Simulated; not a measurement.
# CrF, r2SCAN +U: a self-consistent calculation at fixed positions

Program: an electronic-structure code (development build), plane waves with its own PAW datasets. The cell is a known structure type with other elements put in, then strained and with its atoms displaced. It was generated, and needn't be a real material.

## Input

Lengths are in Å, energies in eV and positions fractional. Keys for the starting density, mixing and convergence are left out.

```yaml
crystal:
  lattice:
    - [0.032268, 2.245801, 2.297694]
    - [2.272805, 0.00725, 2.322712]
    - [2.264638, 2.262652, 0.015417]
  atoms:
    - { symbol: Cr, position: [0.019552, 0.995513, 0.966823] }
    - { symbol: F, position: [0.448509, 0.502129, 0.563707] }
kpoints:
  mp_grid: { grid: [7, 7, 7], shift: [0.0, 0.0, 0.0] }
magnetization:
  spin_polarized: true
scf:
  occupations: { method: fermi_dirac }
hamiltonian:
  pseudopotentials: { kind: paw }
  xc: r2scan
  hubbard: { projectors: atomic, sites: [{ species: Cr, l: d, u_eff: 3.23 }] }
basis:
  ecutwfc: 500
```

## Result

- Free energy: -4190.7011 eV per cell, -2095.3505 eV per atom (its zero depends on the PAW datasets)
- Energy extrapolated to zero smearing: -4190.6912 eV per cell
- Valence electrons: 21
- k-points at the start of the run: 172
- Spin: collinear
- Total spin moment of the cell: about 5.0 μB

Electrons near each atom are the smooth valence density's integral over a sphere (radii in Å: Cr 1.40, F 0.96). The spheres may overlap, only waves up to 11 Å⁻¹ are summed, and the values aren't ionic charges. The spin moments are the program's own, from other spheres that don't overlap.

| Atom | Electrons | Spin moment, μB |
|---|---|---|
| Cr 1 | 13.26 | 3.61 |
| F 2 | 6.80 | 0.12 |

Eigenvalues of the Hubbard occupation matrices (spin up; spin down):

- Cr 1 3d: 0.93 0.97 0.99 1.00 1.00; 0.05 0.05 0.05 0.11 0.12

Long-wave Fourier components of the smooth valence density, as its integral over the cell times exp(-iG·r), in electrons:

| h k l | d, Å | Re | Im |
|---|---|---|---|
| 1 1 1 | 2.640 | 3.66 | 1.45 |
| 0 1 0 | 2.628 | 3.68 | 0.32 |
| 0 0 1 | 2.617 | 3.89 | 3.77 |
| 1 0 0 | 2.591 | 3.84 | -2.65 |
| 1 1 0 | 2.302 | 12.2 | 0.65 |
| 0 1 1 | 2.252 | 11.7 | 0.01 |
| 1 0 1 | 2.251 | 12.2 | 0.32 |
| 1 2 1 | 1.625 | 8.25 | 0.43 |
| 0 1 -1 | 1.613 | 7.90 | 0.21 |
| 2 1 1 | 1.606 | 8.08 | 0.65 |
| 1 1 2 | 1.601 | 7.51 | 0.23 |
| 1 0 -1 | 1.596 | 7.06 | 0.29 |
| 1 -1 0 | 1.583 | 7.77 | 0.21 |
| 1 2 0 | 1.390 | 1.79 | -0.95 |

This state isn't known to be the ground state.
